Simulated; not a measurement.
# Eu2Y2Rh2Te6, PBE: a self-consistent calculation at fixed positions

Program: an electronic-structure code (development build), plane waves with its own PAW datasets. The cell is a known structure type with other elements put in, then strained and with its atoms displaced. It was generated, and needn't be a real material.

## Input

Lengths are in Å, energies in eV and positions fractional. Keys for the starting density, mixing and convergence are left out.

```yaml
crystal:
  lattice:
    - [4.277389, -0.033672, -0.027965]
    - [2.194718, -7.092721, -0.11788]
    - [0.072408, -0.161689, -10.827729]
  atoms:
    - { symbol: Eu, position: [0.7746, 0.483185, 0.758113] }
    - { symbol: Eu, position: [0.211889, 0.521373, 0.258158] }
    - { symbol: "Y", position: [0.9905, 0.015938, 0.006202] }
    - { symbol: "Y", position: [0.003206, 0.989647, 0.503795] }
    - { symbol: Rh, position: [0.468457, 0.07242, 0.747427] }
    - { symbol: Rh, position: [0.546045, 0.92905, 0.244816] }
    - { symbol: Te, position: [0.065658, 0.8264, 0.750495] }
    - { symbol: Te, position: [0.965382, 0.146888, 0.257108] }
    - { symbol: Te, position: [0.335303, 0.283383, 0.935998] }
    - { symbol: Te, position: [0.632842, 0.72452, 0.445162] }
    - { symbol: Te, position: [0.595335, 0.72922, 0.059331] }
    - { symbol: Te, position: [0.365242, 0.26228, 0.554814] }
kpoints:
  mp_grid: { grid: [5, 3, 2], shift: [0.0, 0.0, 0.5] }
magnetization:
  spin_polarized: false
scf:
  occupations: { method: fermi_dirac }
  lower_state_search: "off"
hamiltonian:
  pseudopotentials: { kind: paw }
  xc: pbe
basis:
  ecutwfc: 420
```

## Result

- Free energy: -79914.5622 eV per cell, -6659.5468 eV per atom (its zero depends on the PAW datasets)
- Energy extrapolated to zero smearing: -79913.6157 eV per cell
- Valence electrons: 186
- k-points at the start of the run: 15
- Spin: not polarised

Electrons near each atom are the smooth valence density's integral over a sphere (radii in Å: Eu 1.40, Y 1.40, Rh 1.40, Te 1.40). The spheres may overlap, only waves up to 11 Å⁻¹ are summed, and the values aren't ionic charges.

| Atom | Electrons |
|---|---|
| Eu 1 | 14.69 |
| Eu 2 | 14.67 |
| Y 3 | 8.97 |
| Y 4 | 9.04 |
| Rh 5 | 16.36 |
| Rh 6 | 16.42 |
| Te 7 | 14.25 |
| Te 8 | 14.32 |
| Te 9 | 14.31 |
| Te 10 | 14.29 |
| Te 11 | 14.29 |
| Te 12 | 14.32 |

Long-wave Fourier components of the smooth valence density, as its integral over the cell times exp(-iG·r), in electrons:

| h k l | d, Å | Re | Im |
|---|---|---|---|
| 0 0 1 | 10.823 | -0.85 | 0.29 |
| 0 1 0 | 7.073 | 24.0 | 1.31 |
| 0 1 1 | 6.002 | 11.4 | -2.58 |
| 0 1 -1 | 5.843 | -14.1 | 1.95 |
| 0 0 2 | 5.412 | -26.8 | 2.15 |
| 0 1 2 | 4.360 | -0.87 | -6.49 |
| 0 1 -2 | 4.238 | -5.60 | 4.21 |
| 1 1 0 | 4.111 | -24.9 | -2.26 |
| 1 0 0 | 4.076 | -15.8 | -4.10 |
| 1 1 1 | 3.870 | -8.10 | -3.89 |
| 1 0 1 | 3.820 | 1.88 | -2.03 |
| 1 1 -1 | 3.817 | 10.2 | -2.53 |
| 1 0 -1 | 3.810 | -2.98 | -0.39 |
| 0 0 3 | 3.608 | -1.84 | -0.10 |

This state isn't known to be the ground state.
